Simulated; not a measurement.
# SnAs2B6K2, PBE: a self-consistent calculation at fixed positions

Program: an electronic-structure code (development build), plane waves with its own PAW datasets. The cell is a known structure type with other elements put in, at an estimated volume. It was generated, and needn't be a real material.

## Input

Lengths are in Å, energies in eV and positions fractional. Keys for the starting density, mixing and convergence are left out.

```yaml
crystal:
  lattice:
    - [2.9186, 5.055161, 0.0]
    - [-2.9186, 5.055161, 0.0]
    - [0.0, 0.0, 6.260412]
  atoms:
    - { symbol: Sn, position: [0.0, 0.0, 0.0] }
    - { symbol: As, position: [0.3333, 0.3334, 0.0665] }
    - { symbol: As, position: [0.6667, 0.6666, 0.9335] }
    - { symbol: B, position: [0.1163, 0.2205, 0.2262] }
    - { symbol: B, position: [0.6632, 0.1163, 0.2262] }
    - { symbol: B, position: [0.2205, 0.6632, 0.2262] }
    - { symbol: B, position: [0.8837, 0.7795, 0.7738] }
    - { symbol: B, position: [0.3368, 0.8837, 0.7738] }
    - { symbol: B, position: [0.7795, 0.3368, 0.7738] }
    - { symbol: K, position: [0.3333, 0.3334, 0.6033] }
    - { symbol: K, position: [0.6667, 0.6666, 0.3967] }
kpoints:
  mp_grid: { grid: [4, 4, 3], shift: [0.0, 0.0, 0.5] }
magnetization:
  spin_polarized: false
scf:
  occupations: { method: fermi_dirac }
  lower_state_search: "off"
hamiltonian:
  pseudopotentials: { kind: paw }
  xc: pbe
basis:
  ecutwfc: 420
```

## Result

- Free energy: -19728.7618 eV per cell, -1793.5238 eV per atom (its zero depends on the PAW datasets)
- Energy extrapolated to zero smearing: -19728.6776 eV per cell
- Valence electrons: 80
- k-points at the start of the run: 26
- Spin: not polarised

Electrons near each atom are the smooth valence density's integral over a sphere (radii in Å: Sn 1.40, As 1.40, B 1.15, K 1.40). The spheres may overlap, only waves up to 11 Å⁻¹ are summed, and the values aren't ionic charges.

| Atom | Electrons |
|---|---|
| Sn 1 | 12.83 |
| As 2 | 14.65 |
| As 3 | 14.65 |
| B 4 | 2.57 |
| B 5 | 2.57 |
| B 6 | 2.57 |
| B 7 | 2.57 |
| B 8 | 2.57 |
| B 9 | 2.57 |
| K 10 | 7.98 |
| K 11 | 7.98 |

Long-wave Fourier components of the smooth valence density, as its integral over the cell times exp(-iG·r), in electrons:

| h k l | d, Å | Re | Im |
|---|---|---|---|
| 0 0 1 | 6.260 | 26.5 | 0.00 |
| 0 1 0 | 5.055 | -6.58 | 0.00 |
| 1 0 0 | 5.055 | -6.56 | 0.00 |
| 1 1 0 | 5.055 | -6.56 | 0.00 |
| 0 1 1 | 3.933 | -0.30 | 0.00 |
| 0 1 -1 | 3.933 | 8.91 | 0.00 |
| 1 0 1 | 3.933 | -0.29 | 0.00 |
| 1 0 -1 | 3.933 | 8.92 | 0.00 |
| 1 1 1 | 3.933 | 8.92 | 0.00 |
| 1 1 -1 | 3.933 | -0.29 | 0.00 |
| 0 0 2 | 3.130 | 17.2 | 0.00 |
| 1 -1 0 | 2.919 | 34.9 | 0.00 |
| 1 2 0 | 2.919 | 34.9 | 0.00 |
| 2 1 0 | 2.919 | 34.9 | 0.00 |

This state isn't known to be the ground state.
